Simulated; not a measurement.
# F12K2Nb2, r2SCAN: a self-consistent calculation at fixed positions

Program: an electronic-structure code (development build), plane waves with its own PAW datasets. The cell matches entry 2310528 of the Crystallography Open Database, at 1.029 times its volume per atom.

## Input

Lengths are in Å, energies in eV and positions fractional. Keys for the starting density, mixing and convergence are left out.

```yaml
crystal:
  lattice:
    - [5.229523, 0.0, 0.0]
    - [0.0, 5.229523, 0.0]
    - [0.0, 0.0, 10.146081]
  atoms:
    - { symbol: F, position: [0.28, 0.13, 0.11] }
    - { symbol: F, position: [0.13, 0.72, 0.89] }
    - { symbol: F, position: [0.72, 0.87, 0.11] }
    - { symbol: F, position: [0.87, 0.28, 0.89] }
    - { symbol: F, position: [0.72, 0.13, 0.61] }
    - { symbol: F, position: [0.87, 0.72, 0.39] }
    - { symbol: F, position: [0.28, 0.87, 0.61] }
    - { symbol: F, position: [0.13, 0.28, 0.39] }
    - { symbol: F, position: [0.29, 0.71, 0.25] }
    - { symbol: F, position: [0.71, 0.71, 0.75] }
    - { symbol: F, position: [0.71, 0.29, 0.25] }
    - { symbol: F, position: [0.29, 0.29, 0.75] }
    - { symbol: K, position: [0.5, 0.5, 0.0] }
    - { symbol: K, position: [0.5, 0.5, 0.5] }
    - { symbol: Nb, position: [0.0, 0.0, 0.25] }
    - { symbol: Nb, position: [0.0, 0.0, 0.75] }
kpoints:
  mp_grid: { grid: [4, 4, 2], shift: [0.0, 0.0, 0.0] }
magnetization:
  spin_polarized: false
scf:
  occupations: { method: fermi_dirac }
  lower_state_search: "off"
hamiltonian:
  pseudopotentials: { kind: paw }
  xc: r2scan
total_charge: -1
basis:
  ecutwfc: 500
```

## Result

- Free energy: -21937.6455 eV per cell, -1371.1028 eV per atom (its zero depends on the PAW datasets)
- Energy extrapolated to zero smearing: -21937.5155 eV per cell
- Valence electrons: 129
- k-points at the start of the run: 12
- Spin: not polarised

Electrons near each atom are the smooth valence density's integral over a sphere (radii in Å: F 0.96, K 1.40, Nb 1.40). The spheres may overlap, only waves up to 11 Å⁻¹ are summed, and the values aren't ionic charges.

| Atom | Electrons |
|---|---|
| F 1 | 6.67 |
| F 2 | 6.67 |
| F 3 | 6.67 |
| F 4 | 6.67 |
| F 5 | 6.67 |
| F 6 | 6.67 |
| F 7 | 6.67 |
| F 8 | 6.67 |
| F 9 | 6.67 |
| F 10 | 6.67 |
| F 11 | 6.67 |
| F 12 | 6.67 |
| K 13 | 7.87 |
| K 14 | 7.87 |
| Nb 15 | 10.81 |
| Nb 16 | 10.81 |

Long-wave Fourier components of the smooth valence density, as its integral over the cell times exp(-iG·r), in electrons:

| h k l | d, Å | Re | Im |
|---|---|---|---|
| 0 1 0 | 5.229 | 11.6 | 0.00 |
| 1 0 0 | 5.229 | 11.6 | 0.00 |
| 0 0 2 | 5.073 | -21.4 | 0.00 |
| 1 1 0 | 3.698 | 22.8 | 0.00 |
| 1 -1 0 | 3.698 | 22.8 | 0.00 |
| 0 1 2 | 3.641 | -18.9 | -20.7 |
| 0 1 -2 | 3.641 | -18.9 | 20.7 |
| 1 0 2 | 3.641 | -18.9 | 20.7 |
| 1 0 -2 | 3.641 | -18.9 | -20.7 |
| 1 1 1 | 3.474 | 0.00 | -0.55 |
| 1 1 -1 | 3.474 | 0.00 | 0.55 |
| 1 -1 1 | 3.474 | 0.00 | 0.55 |
| 1 -1 -1 | 3.474 | 0.00 | -0.55 |
| 1 1 2 | 2.988 | -5.16 | 0.00 |

This state isn't known to be the ground state.
